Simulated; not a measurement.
# Sr2Sb4P4, r2SCAN: a self-consistent calculation at fixed positions

Program: an electronic-structure code (development build), plane waves with its own PAW datasets. The cell is a known structure type with other elements put in, at an estimated volume. It was generated, and needn't be a real material.

## Input

Lengths are in Å, energies in eV and positions fractional. Keys for the starting density, mixing and convergence are left out.

```yaml
crystal:
  lattice:
    - [2.089413, 3.618969, 0.0]
    - [-2.089413, 3.618969, 0.0]
    - [0.0, 0.0, 18.17884]
  atoms:
    - { symbol: Sr, position: [0.0, 0.0, 0.5] }
    - { symbol: Sr, position: [0.0, 0.0, 0.0] }
    - { symbol: Sb, position: [0.6667, 0.6666, 0.32753] }
    - { symbol: Sb, position: [0.3334, 0.3333, 0.82753] }
    - { symbol: Sb, position: [0.6667, 0.6666, 0.17247] }
    - { symbol: Sb, position: [0.3333, 0.3333, 0.67247] }
    - { symbol: P, position: [0.3333, 0.3334, 0.39116] }
    - { symbol: P, position: [0.6666, 0.6667, 0.89116] }
    - { symbol: P, position: [0.3333, 0.3334, 0.10884] }
    - { symbol: P, position: [0.6667, 0.6667, 0.60884] }
kpoints:
  mp_grid: { grid: [5, 5, 1], shift: [0.0, 0.0, 0.5] }
magnetization:
  spin_polarized: false
scf:
  occupations: { method: fermi_dirac }
  lower_state_search: "off"
hamiltonian:
  pseudopotentials: { kind: paw }
  xc: r2scan
basis:
  ecutwfc: 500
```

## Result

- Free energy: -36144.3408 eV per cell, -3614.4341 eV per atom (its zero depends on the PAW datasets)
- Energy extrapolated to zero smearing: -36144.2249 eV per cell
- Valence electrons: 100
- k-points at the start of the run: 9
- Spin: not polarised

Electrons near each atom are the smooth valence density's integral over a sphere (radii in Å: Sr 1.40, Sb 1.40, P 1.39). The spheres may overlap, only waves up to 11 Å⁻¹ are summed, and the values aren't ionic charges.

| Atom | Electrons |
|---|---|
| Sr 1 | 8.05 |
| Sr 2 | 8.05 |
| Sb 3 | 13.05 |
| Sb 4 | 13.05 |
| Sb 5 | 13.05 |
| Sb 6 | 13.05 |
| P 7 | 4.48 |
| P 8 | 4.48 |
| P 9 | 4.48 |
| P 10 | 4.48 |

Long-wave Fourier components of the smooth valence density, as its integral over the cell times exp(-iG·r), in electrons:

| h k l | d, Å | Re | Im |
|---|---|---|---|
| 0 0 2 | 9.089 | -9.89 | 0.00 |
| 0 0 4 | 4.545 | -15.4 | 0.00 |
| 0 1 0 | 3.619 | -14.1 | 0.00 |
| 1 1 0 | 3.619 | -14.1 | 0.00 |
| 1 0 0 | 3.619 | -14.1 | 0.00 |
| 0 1 1 | 3.549 | 25.3 | 0.01 |
| 0 1 -1 | 3.549 | -25.3 | -0.01 |
| 1 1 1 | 3.549 | -25.3 | 0.00 |
| 1 1 -1 | 3.549 | 25.3 | 0.01 |
| 1 0 1 | 3.549 | 25.3 | 0.00 |
| 1 0 -1 | 3.549 | -25.3 | 0.01 |
| 0 1 2 | 3.362 | 20.3 | 0.00 |
| 0 1 -2 | 3.362 | 20.3 | 0.00 |
| 1 1 2 | 3.362 | 20.3 | 0.01 |

This state isn't known to be the ground state.
